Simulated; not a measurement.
# Se4V2Cu, PBE: a self-consistent calculation at fixed positions

Program: an electronic-structure code (development build), plane waves with its own PAW datasets. The cell is a known structure type with other elements put in, at an estimated volume. It was generated, and needn't be a real material.

## Input

Lengths are in Å, energies in eV and positions fractional. Keys for the starting density, mixing and convergence are left out.

```yaml
crystal:
  lattice:
    - [0.0, 3.696928, 0.0]
    - [6.239724, -1.848464, 0.0]
    - [3.023171, 0.0, -5.600576]
  atoms:
    - { symbol: Se, position: [0.118, 0.236, 0.545] }
    - { symbol: Se, position: [0.882, 0.764, 0.455] }
    - { symbol: Se, position: [0.634, 0.268, 0.019] }
    - { symbol: Se, position: [0.366, 0.732, 0.981] }
    - { symbol: V, position: [0.734, 0.468, 0.288], spin: 2, spin_axis: [0.47501, 0.0, -0.87998] }
    - { symbol: V, position: [0.266, 0.532, 0.712], spin: -2, spin_axis: [0.47501, 0.0, -0.87998] }
    - { symbol: Cu, position: [0.0, 0.0, 0.0], spin: 1, spin_axis: [0.47501, 0.0, -0.87998] }
kpoints:
  mp_grid: { grid: [5, 4, 3], shift: [0.5, 0.0, 0.5] }
magnetization:
  noncollinear: true
  spin_orbit: false
scf:
  occupations: { method: fermi_dirac }
hamiltonian:
  pseudopotentials: { kind: paw }
  xc: pbe
total_charge: 2
basis:
  ecutwfc: 420
```

## Result

- Free energy: -34352.9230 eV per cell, -4907.5604 eV per atom (its zero depends on the PAW datasets)
- Energy extrapolated to zero smearing: -34352.8241 eV per cell
- Valence electrons: 107
- k-points at the start of the run: 31
- Spin: spinor wavefunctions
- Total spin moment of the cell: about (-0.8, 0.0, 1.6) μB

Electrons near each atom are the smooth valence density's integral over a sphere (radii in Å: Se 1.40, V 1.40, Cu 1.40). The spheres may overlap, only waves up to 11 Å⁻¹ are summed, and the values aren't ionic charges. The spin moments are the program's own, under a smooth weight round each atom that overlaps its neighbours', so an atom can show some of a neighbour's spin and they needn't add up to the total.

| Atom | Electrons | Spin moment (x, y, z), μB |
|---|---|---|
| Se 1 | 14.98 | 0.03, 0.00, -0.06 |
| Se 2 | 14.98 | 0.03, 0.00, -0.06 |
| Se 3 | 14.90 | 0.03, 0.00, -0.05 |
| Se 4 | 14.90 | 0.03, 0.00, -0.05 |
| V 5 | 12.00 | -0.46, 0.00, 0.84 |
| V 6 | 12.00 | -0.46, 0.00, 0.84 |
| Cu 7 | 18.45 | 0.04, 0.00, -0.07 |

Long-wave Fourier components of the smooth valence density, as its integral over the cell times exp(-iG·r), in electrons:

| h k l | d, Å | Re | Im |
|---|---|---|---|
| 0 0 1 | 5.601 | 13.0 | 0.00 |
| 0 1 0 | 5.491 | -5.03 | 0.00 |
| 0 1 1 | 5.411 | 17.0 | 0.00 |
| 1 0 0 | 3.504 | 15.3 | 0.00 |
| 1 -1 0 | 3.504 | 15.3 | 0.00 |
| 0 1 -1 | 3.228 | 14.3 | 0.00 |
| 1 0 1 | 3.196 | 7.34 | 0.00 |
| 1 -1 -1 | 3.196 | 7.34 | 0.00 |
| 0 1 2 | 3.180 | 13.3 | 0.00 |
| 0 2 1 | 3.119 | 18.6 | 0.00 |
| 0 0 2 | 2.800 | 37.7 | 0.00 |
| 1 0 -1 | 2.787 | -34.5 | 0.00 |
| 1 -1 1 | 2.787 | -34.5 | 0.00 |
| 0 2 0 | 2.745 | -11.9 | 0.00 |

This state isn't known to be the ground state.
